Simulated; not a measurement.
# Sr4Cd7, a composed functional: a self-consistent calculation at fixed positions

Program: an electronic-structure code (development build), plane waves with its own PAW datasets. The cell is a crystal's, with a point defect. It was generated, and needn't be a real material.

## Input

Lengths are in Å, energies in eV and positions fractional. Keys for the starting density, mixing and convergence are left out.

```yaml
crystal:
  lattice:
    - [-2.466815, 3.91633, 4.151623]
    - [7.525735, 3.94949, 4.19501]
    - [2.493128, 3.949929, -4.16775]
  atoms:
    - { symbol: Sr, position: [0.267912, 0.026039, 0.165569] }
    - { symbol: Sr, position: [0.752168, 0.537828, 0.192605] }
    - { symbol: Sr, position: [0.22611, 0.480184, 0.801669] }
    - { symbol: Sr, position: [0.744924, 0.969763, 0.838189] }
    - { symbol: Cd, position: [0.712597, 0.143346, 0.24225] }
    - { symbol: Cd, position: [0.240724, 0.684463, 0.187067] }
    - { symbol: Cd, position: [0.126577, 0.146769, 0.644451] }
    - { symbol: Cd, position: [0.633027, 0.658552, 0.639267] }
    - { symbol: Cd, position: [0.761057, 0.325367, 0.783796] }
    - { symbol: Cd, position: [0.313071, 0.820168, 0.798817] }
    - { symbol: Cd, position: [0.87413, 0.822005, 0.400673] }
kpoints:
  mp_grid: { grid: [3, 2, 3], shift: [0.5, 0.5, 0.0] }
magnetization:
  spin_polarized: false
scf:
  occupations: { method: gaussian, width: 0.259 }
  lower_state_search: "off"
hamiltonian:
  pseudopotentials: { kind: paw }
  xc: { exchange: { rpw86: 0.25, pbe: 0.75 }, correlation: lda }
basis:
  ecutwfc: 420
```

## Result

- Free energy: -72634.5130 eV per cell, -6603.1375 eV per atom (its zero depends on the PAW datasets)
- Energy extrapolated to zero smearing: -72634.3826 eV per cell
- Valence electrons: 180
- k-points at the start of the run: 9
- Spin: not polarised

Electrons near each atom are the smooth valence density's integral over a sphere (radii in Å: Sr 1.40, Cd 1.40). The spheres may overlap, only waves up to 11 Å⁻¹ are summed, and the values aren't ionic charges.

| Atom | Electrons |
|---|---|
| Sr 1 | 8.08 |
| Sr 2 | 8.06 |
| Sr 3 | 8.03 |
| Sr 4 | 8.07 |
| Cd 5 | 18.82 |
| Cd 6 | 18.89 |
| Cd 7 | 18.83 |
| Cd 8 | 18.90 |
| Cd 9 | 18.82 |
| Cd 10 | 18.96 |
| Cd 11 | 18.87 |

Long-wave Fourier components of the smooth valence density, as its integral over the cell times exp(-iG·r), in electrons:

| h k l | d, Å | Re | Im |
|---|---|---|---|
| 0 1 0 | 8.605 | 13.1 | 21.8 |
| 0 1 1 | 5.808 | 5.04 | -15.2 |
| 1 0 0 | 5.763 | 4.35 | 14.2 |
| 0 0 1 | 5.734 | -6.86 | 17.4 |
| 1 1 0 | 5.711 | 33.0 | -18.2 |
| 1 0 -1 | 4.841 | -18.7 | -9.83 |
| 0 2 0 | 4.303 | -31.8 | -20.9 |
| 1 -1 -1 | 4.270 | -35.6 | -11.6 |
| 0 2 1 | 4.230 | -12.6 | 2.06 |
| 1 -1 0 | 4.205 | -10.9 | 4.75 |
| 1 1 -1 | 4.170 | -32.4 | 6.63 |
| 0 1 -1 | 4.146 | -14.8 | 2.49 |
| 1 2 0 | 4.144 | -9.18 | 5.33 |
| 1 1 1 | 3.933 | 67.2 | 4.08 |

This state isn't known to be the ground state.
